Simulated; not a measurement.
# K2O4, r2SCAN: a self-consistent calculation at fixed positions

Program: an electronic-structure code (development build), plane waves with its own PAW datasets. The cell is a known structure type with other elements put in, at an estimated volume. It was generated, and needn't be a real material.

## Input

Lengths are in Å, energies in eV and positions fractional. Keys for the starting density, mixing and convergence are left out.

```yaml
crystal:
  lattice:
    - [4.875755, 0.0, 0.0]
    - [0.0, 6.34077, 0.0]
    - [0.0, 0.0, 3.937229]
  atoms:
    - { symbol: K, position: [0.0, 0.0, 0.0] }
    - { symbol: K, position: [0.5, 0.5, 0.5] }
    - { symbol: O, position: [0.12, 0.43, 0.0] }
    - { symbol: O, position: [0.88, 0.57, 0.0] }
    - { symbol: O, position: [0.62, 0.07, 0.5] }
    - { symbol: O, position: [0.38, 0.93, 0.5] }
kpoints:
  mp_grid: { grid: [4, 3, 5], shift: [0.5, 0.5, 0.0] }
magnetization:
  spin_polarized: false
scf:
  occupations: { method: fermi_dirac, width: 0.1096 }
  lower_state_search: "off"
hamiltonian:
  pseudopotentials: { kind: paw }
  xc: r2scan
basis:
  ecutwfc: 500
```

## Result

- Free energy: -5352.9194 eV per cell, -892.1532 eV per atom (its zero depends on the PAW datasets)
- Energy extrapolated to zero smearing: -5352.6953 eV per cell
- Valence electrons: 42
- k-points at the start of the run: 12
- Spin: not polarised

Electrons near each atom are the smooth valence density's integral over a sphere (radii in Å: K 1.40, O 0.95). The spheres may overlap, only waves up to 11 Å⁻¹ are summed, and the values aren't ionic charges.

| Atom | Electrons |
|---|---|
| K 1 | 7.85 |
| K 2 | 7.85 |
| O 3 | 5.53 |
| O 4 | 5.53 |
| O 5 | 5.53 |
| O 6 | 5.53 |

Long-wave Fourier components of the smooth valence density, as the integral over the cell of the density times exp(-iG·r), in electrons:

| h k l | d, Å | Re | Im |
|---|---|---|---|
| 1 1 0 | 3.865 | -0.82 | 0.00 |
| 1 -1 0 | 3.865 | -0.82 | 0.00 |
| 0 1 1 | 3.345 | -5.66 | 0.00 |
| 0 1 -1 | 3.345 | -5.66 | 0.00 |
| 0 2 0 | 3.170 | 22.1 | 0.00 |
| 1 0 1 | 3.063 | 23.1 | 0.00 |
| 1 0 -1 | 3.063 | 23.1 | 0.00 |
| 1 1 1 | 2.758 | -4.78 | 0.00 |
| 1 1 -1 | 2.758 | -4.78 | 0.00 |
| 1 -1 1 | 2.758 | 4.78 | 0.00 |
| 1 -1 -1 | 2.758 | 4.78 | 0.00 |
| 1 2 0 | 2.658 | 8.54 | 0.00 |
| 1 -2 0 | 2.658 | -8.54 | 0.00 |
| 2 0 0 | 2.438 | 8.63 | 0.00 |

This state isn't known to be the ground state.
